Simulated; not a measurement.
# P4Nd2Ni4, PBE: a self-consistent calculation at fixed positions

Program: an electronic-structure code (development build), plane waves with its own PAW datasets. The cell is a known structure type with other elements put in, then strained and with its atoms displaced. It was generated, and needn't be a real material.

## Input

Lengths are in Å, energies in eV and positions fractional. Keys for the starting density, mixing and convergence are left out.

```yaml
crystal:
  lattice:
    - [3.869287, -0.007731, 0.005557]
    - [-0.007731, 3.873506, -0.07115]
    - [0.013538, -0.173347, 9.875565]
  atoms:
    - { symbol: P, position: [0.783946, 0.29306, 0.512116] }
    - { symbol: P, position: [0.270881, 0.72711, 0.516467] }
    - { symbol: P, position: [0.213139, 0.21545, 0.852561] }
    - { symbol: P, position: [0.691288, 0.788648, 0.137769] }
    - { symbol: Nd, position: [0.265188, 0.258245, 0.259477] }
    - { symbol: Nd, position: [0.742111, 0.754076, 0.745644] }
    - { symbol: Ni, position: [0.73915, 0.2911, 0.989776] }
    - { symbol: Ni, position: [0.214882, 0.798913, 0.006822] }
    - { symbol: Ni, position: [0.277942, 0.268697, 0.624256] }
    - { symbol: Ni, position: [0.760262, 0.731926, 0.386634] }
kpoints:
  mp_grid: { grid: [5, 5, 2], shift: [0.0, 0.0, 0.0] }
magnetization:
  spin_polarized: false
scf:
  occupations: { method: fermi_dirac }
  lower_state_search: "off"
hamiltonian:
  pseudopotentials: { kind: paw }
  xc: pbe
basis:
  ecutwfc: 420
```

## Result

- Free energy: -41049.3356 eV per cell, -4104.9336 eV per atom (its zero depends on the PAW datasets)
- Energy extrapolated to zero smearing: -41048.7646 eV per cell
- Valence electrons: 120
- k-points at the start of the run: 26
- Spin: not polarised

Electrons near each atom are the smooth valence density's integral over a sphere (radii in Å: P 1.39, Nd 1.40, Ni 1.38). The spheres may overlap, only waves up to 11 Å⁻¹ are summed, and the values aren't ionic charges.

| Atom | Electrons |
|---|---|
| P 1 | 5.10 |
| P 2 | 5.10 |
| P 3 | 4.93 |
| P 4 | 4.85 |
| Nd 5 | 11.63 |
| Nd 6 | 11.72 |
| Ni 7 | 17.81 |
| Ni 8 | 17.89 |
| Ni 9 | 18.57 |
| Ni 10 | 18.20 |

Long-wave Fourier components of the smooth valence density, as its integral over the cell times exp(-iG·r), in electrons:

| h k l | d, Å | Re | Im |
|---|---|---|---|
| 0 0 1 | 9.871 | 4.81 | 2.27 |
| 0 0 2 | 4.935 | 19.2 | -0.15 |
| 0 1 0 | 3.872 | -2.86 | -0.11 |
| 1 0 0 | 3.869 | -0.80 | 0.44 |
| 0 1 -1 | 3.649 | -3.99 | -0.53 |
| 1 0 1 | 3.606 | 8.96 | -1.28 |
| 1 0 -1 | 3.599 | -3.05 | 0.88 |
| 0 1 1 | 3.561 | 14.0 | -0.64 |
| 0 0 3 | 3.290 | 39.5 | -0.25 |
| 0 1 -2 | 3.101 | 19.2 | 2.68 |
| 1 0 2 | 3.049 | -22.3 | 6.21 |
| 1 0 -2 | 3.041 | 28.8 | -1.68 |
| 0 1 2 | 2.994 | -19.8 | 1.18 |
| 1 -1 0 | 2.742 | 13.4 | -12.5 |

This state isn't known to be the ground state.
